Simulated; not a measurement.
# CrS, r2SCAN +U: a self-consistent calculation at fixed positions

Program: an electronic-structure code (development build), plane waves with its own PAW datasets. The cell is a known structure type with other elements put in, at an estimated volume. It was generated, and needn't be a real material.

## Input

Lengths are in Å, energies in eV and positions fractional. Keys for the starting density, mixing and convergence are left out.

```yaml
crystal:
  lattice:
    - [0.0, 2.60050228, 2.60050228]
    - [2.60050228, 0.0, 2.60050228]
    - [2.60050228, 2.60050228, 0.0]
  atoms:
    - { symbol: Cr, position: [0.0, 0.0, 0.0], spin: 4.0 }
    - { symbol: S, position: [0.5, 0.5, 0.5] }
kpoints:
  mp_grid: { grid: [6, 6, 6], shift: [0.0, 0.0, 0.0] }
magnetization:
  spin_polarized: true
scf:
  occupations: { method: fermi_dirac, width: 0.0162 }
hamiltonian:
  pseudopotentials: { kind: paw }
  xc: r2scan
  hubbard:
    projectors: all-electron-ortho-atomic
    sites: [{ species: Cr, l: d, u_eff: 5.68 }]
basis:
  ecutwfc: 500
```

## Result

- Free energy: -4288.2077 eV per cell, -2144.1039 eV per atom (its zero depends on the PAW datasets)
- Energy extrapolated to zero smearing: -4288.2075 eV per cell
- Valence electrons: 20
- k-points at the start of the run: 112 (the crystal's symmetry wasn't imposed)
- Spin: collinear
- Total spin moment of the cell: about 4.0 μB

Electrons near each atom are the smooth valence density's integral over a sphere (radii in Å: Cr 1.40, S 1.32). The spheres may overlap, only waves up to 11 Å⁻¹ are summed, and the values aren't ionic charges. The spin moments are the program's own, from other spheres that don't overlap.

| Atom | Electrons | Spin moment, μB |
|---|---|---|
| Cr 1 | 12.97 | 3.84 |
| S 2 | 5.45 | -0.28 |

Eigenvalues of the Hubbard occupation matrices (spin up; spin down):

- Cr 1 3d: 0.65 0.85 0.99 0.99 0.99; 0.02 0.02 0.02 0.08 0.09

Long-wave Fourier components of the smooth valence density, as the integral over the cell of the density times exp(-iG·r), in electrons:

| h k l | d, Å | Re | Im |
|---|---|---|---|
| 0 0 1 | 3.003 | 6.74 | 0.00 |
| 0 1 0 | 3.003 | 6.74 | 0.00 |
| 1 0 0 | 3.003 | 6.74 | 0.00 |
| 1 1 1 | 3.003 | 6.74 | 0.00 |
| 0 1 1 | 2.600 | 10.5 | 0.00 |
| 1 0 1 | 2.600 | 10.5 | 0.00 |
| 1 1 0 | 2.600 | 10.5 | 0.00 |
| 0 1 -1 | 1.839 | 6.58 | 0.00 |
| 1 0 -1 | 1.839 | 6.62 | 0.00 |
| 1 1 2 | 1.839 | 6.62 | 0.00 |
| 1 2 1 | 1.839 | 6.62 | 0.00 |
| 1 -1 0 | 1.839 | 6.62 | 0.00 |
| 2 1 1 | 1.839 | 6.58 | 0.00 |
| 0 1 2 | 1.568 | 4.94 | 0.00 |

This state isn't known to be the ground state.
